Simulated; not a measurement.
# Sr4Rb4Os2, r2SCAN: a self-consistent calculation at fixed positions

Program: an electronic-structure code (development build), plane waves with its own PAW datasets. The cell is a known structure type with other elements put in, at an estimated volume. It was generated, and needn't be a real material.

## Input

Lengths are in Å, energies in eV and positions fractional. Keys for the starting density, mixing and convergence are left out.

```yaml
crystal:
  lattice:
    - [0.0, 0.0, 6.94435683]
    - [7.61040384, 0.0, 0.0]
    - [3.80520192, 7.23172078, -3.47217891]
  atoms:
    - { symbol: Sr, position: [0.8948, 0.2984, 0.7896] }
    - { symbol: Sr, position: [0.1052, 0.7016, 0.2104] }
    - { symbol: Sr, position: [0.6052, 0.088, 0.2104] }
    - { symbol: Sr, position: [0.3948, 0.912, 0.7896] }
    - { symbol: Rb, position: [0.1451, 0.1845, 0.2902] }
    - { symbol: Rb, position: [0.8549, 0.8155, 0.7098] }
    - { symbol: Rb, position: [0.3549, 0.4747, 0.7098] }
    - { symbol: Rb, position: [0.6451, 0.5253, 0.2902] }
    - { symbol: Os, position: [0.25, 0.0, 0.0] }
    - { symbol: Os, position: [0.75, 0.0, 0.0] }
kpoints:
  mp_grid: { grid: [3, 3, 3], shift: [0.0, 0.0, 0.5] }
magnetization:
  spin_polarized: false
scf:
  occupations: { method: fermi_dirac, width: 0.0707 }
  lower_state_search: "off"
hamiltonian:
  pseudopotentials: { kind: paw }
  xc: r2scan
basis:
  ecutwfc: 500
```

## Result

- Free energy: -50118.5496 eV per cell, -5011.8550 eV per atom (its zero depends on the PAW datasets)
- Energy extrapolated to zero smearing: -50118.4864 eV per cell
- Valence electrons: 108
- k-points at the start of the run: 8
- Spin: not polarised

Electrons near each atom are the smooth valence density's integral over a sphere (radii in Å: Sr 1.40, Rb 1.40, Os 1.40). The spheres may overlap, only waves up to 11 Å⁻¹ are summed, and the values aren't ionic charges.

| Atom | Electrons |
|---|---|
| Sr 1 | 8.26 |
| Sr 2 | 8.26 |
| Sr 3 | 8.26 |
| Sr 4 | 8.26 |
| Rb 5 | 7.50 |
| Rb 6 | 7.50 |
| Rb 7 | 7.50 |
| Rb 8 | 7.50 |
| Os 9 | 14.89 |
| Os 10 | 14.89 |

Long-wave Fourier components of the smooth valence density, as its integral over the cell times exp(-iG·r), in electrons:

| h k l | d, Å | Re | Im |
|---|---|---|---|
| 0 0 1 | 7.232 | 30.2 | 0.00 |
| 0 1 0 | 6.735 | 29.5 | 0.00 |
| 0 1 1 | 6.735 | 29.5 | 0.00 |
| 1 1 1 | 4.184 | 3.43 | 0.00 |
| 1 1 -1 | 4.184 | -3.43 | 0.00 |
| 1 -1 0 | 4.184 | -3.43 | 0.00 |
| 1 -1 -2 | 4.184 | 3.43 | 0.00 |
| 0 1 2 | 4.073 | 29.9 | 0.00 |
| 0 1 -1 | 4.073 | 29.9 | 0.00 |
| 0 2 1 | 3.805 | -6.64 | 0.00 |
| 0 0 2 | 3.616 | -15.8 | 0.00 |
| 2 0 -1 | 3.472 | 19.7 | 0.00 |
| 0 2 0 | 3.368 | 19.0 | 0.00 |
| 0 2 2 | 3.368 | 19.0 | 0.00 |

This state isn't known to be the ground state.
